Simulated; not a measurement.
# Zr2Br4, r2SCAN: a self-consistent calculation at fixed positions

Program: an electronic-structure code (development build), plane waves with its own PAW datasets. The cell is a known structure type with other elements put in, then strained and with its atoms displaced. It was generated, and needn't be a real material.

## Input

Lengths are in Å, energies in eV and positions fractional. Keys for the starting density, mixing and convergence are left out.

```yaml
crystal:
  lattice:
    - [4.360811, -0.097706, 0.038558]
    - [2.37252, -8.738373, -0.104154]
    - [-0.038199, -0.06219, -4.303075]
  atoms:
    - { symbol: Zr, position: [0.07399, 0.800517, 0.765117] }
    - { symbol: Zr, position: [0.88193, 0.209888, 0.255668] }
    - { symbol: Br, position: [0.760085, 0.490007, 0.733202] }
    - { symbol: Br, position: [0.260167, 0.502246, 0.261863] }
    - { symbol: Br, position: [0.477312, 0.1114, 0.754005] }
    - { symbol: Br, position: [0.55202, 0.860376, 0.223017] }
kpoints:
  mp_grid: { grid: [4, 2, 4], shift: [0.0, 0.0, 0.0] }
magnetization:
  spin_polarized: false
scf:
  occupations: { method: fermi_dirac }
  lower_state_search: "off"
hamiltonian:
  pseudopotentials: { kind: paw }
  xc: r2scan
basis:
  ecutwfc: 500
```

## Result

- Free energy: -19562.1317 eV per cell, -3260.3553 eV per atom (its zero depends on the PAW datasets)
- Energy extrapolated to zero smearing: -19562.0191 eV per cell
- Valence electrons: 52
- k-points at the start of the run: 20
- Spin: not polarised

Electrons near each atom are the smooth valence density's integral over a sphere (radii in Å: Zr 1.40, Br 1.40). The spheres may overlap, only waves up to 11 Å⁻¹ are summed, and the values aren't ionic charges.

| Atom | Electrons |
|---|---|
| Zr 1 | 9.64 |
| Zr 2 | 9.62 |
| Br 3 | 6.09 |
| Br 4 | 6.09 |
| Br 5 | 6.09 |
| Br 6 | 6.12 |

Long-wave Fourier components of the smooth valence density, as its integral over the cell times exp(-iG·r), in electrons:

| h k l | d, Å | Re | Im |
|---|---|---|---|
| 0 1 0 | 8.680 | 2.14 | 0.29 |
| 0 2 0 | 4.340 | -4.09 | 1.39 |
| 0 0 1 | 4.301 | 0.56 | -0.03 |
| 1 1 0 | 4.271 | 5.09 | 1.36 |
| 1 0 0 | 4.182 | 4.31 | 2.63 |
| 0 1 1 | 3.900 | -6.61 | 2.48 |
| 0 1 -1 | 3.810 | 9.24 | 0.45 |
| 1 2 0 | 3.558 | -7.37 | -0.54 |
| 1 -1 0 | 3.408 | -7.82 | -0.04 |
| 0 2 1 | 3.101 | -1.99 | 2.33 |
| 1 1 -1 | 3.048 | 4.30 | 1.49 |
| 1 0 -1 | 3.037 | -2.34 | -1.47 |
| 1 1 1 | 3.014 | -4.83 | -0.68 |
| 0 2 -1 | 3.011 | 0.24 | -0.54 |

This state isn't known to be the ground state.
